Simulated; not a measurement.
# I2O2Cl2, PBE: a self-consistent calculation at fixed positions

Program: an electronic-structure code (development build), plane waves with its own PAW datasets. The cell is strained, with displaced atoms. It was generated, and needn't be a real material.

## Input

Lengths are in Å, energies in eV and positions fractional. Keys for the starting density, mixing and convergence are left out.

```yaml
crystal:
  lattice:
    - [3.953977, 0.106267, -0.126614]
    - [0.092098, 3.47798, -0.080387]
    - [-0.25167, -0.184368, 8.276117]
  atoms:
    - { symbol: I, position: [0.99123, 0.518475, 0.116042] }
    - { symbol: I, position: [0.506836, 0.000219, 0.869647] }
    - { symbol: O, position: [0.019913, 0.995832, 0.965184] }
    - { symbol: O, position: [0.49498, 0.484783, 0.028459] }
    - { symbol: Cl, position: [0.009314, 0.992868, 0.357771] }
    - { symbol: Cl, position: [0.508075, 0.478945, 0.655114] }
kpoints:
  mp_grid: { grid: [5, 5, 2], shift: [0.0, 0.5, 0.5] }
magnetization:
  spin_polarized: false
scf:
  occupations: { method: fermi_dirac }
  lower_state_search: "off"
hamiltonian:
  pseudopotentials: { kind: paw }
  xc: pbe
basis:
  ecutwfc: 420
```

## Result

- Free energy: -18308.4681 eV per cell, -3051.4114 eV per atom (its zero depends on the PAW datasets)
- Energy extrapolated to zero smearing: -18308.4245 eV per cell
- Valence electrons: 60
- k-points at the start of the run: 25
- Spin: not polarised

Electrons near each atom are the smooth valence density's integral over a sphere (radii in Å: I 1.40, O 0.95, Cl 1.28). The spheres may overlap, only waves up to 11 Å⁻¹ are summed, and the values aren't ionic charges.

| Atom | Electrons |
|---|---|
| I 1 | 15.31 |
| I 2 | 15.34 |
| O 3 | 5.75 |
| O 4 | 5.76 |
| Cl 5 | 6.20 |
| Cl 6 | 6.27 |

Long-wave Fourier components of the smooth valence density, as its integral over the cell times exp(-iG·r), in electrons:

| h k l | d, Å | Re | Im |
|---|---|---|---|
| 0 0 1 | 8.258 | 25.8 | 1.50 |
| 0 0 2 | 4.129 | 7.08 | 0.73 |
| 1 0 0 | 3.944 | -0.01 | 0.37 |
| 1 0 -1 | 3.646 | 0.55 | 21.3 |
| 1 0 1 | 3.478 | 0.15 | -20.3 |
| 0 1 0 | 3.472 | 0.17 | 0.60 |
| 0 1 -1 | 3.251 | -2.16 | -9.61 |
| 0 1 1 | 3.153 | 0.35 | 11.0 |
| 1 0 -2 | 2.943 | 1.46 | 9.19 |
| 1 0 2 | 2.769 | 2.59 | -10.0 |
| 0 0 3 | 2.753 | 0.17 | -2.01 |
| 0 1 -2 | 2.715 | -1.64 | -27.0 |
| 1 1 0 | 2.675 | -4.26 | 1.24 |
| 0 1 2 | 2.603 | -0.92 | 25.9 |

This state isn't known to be the ground state.
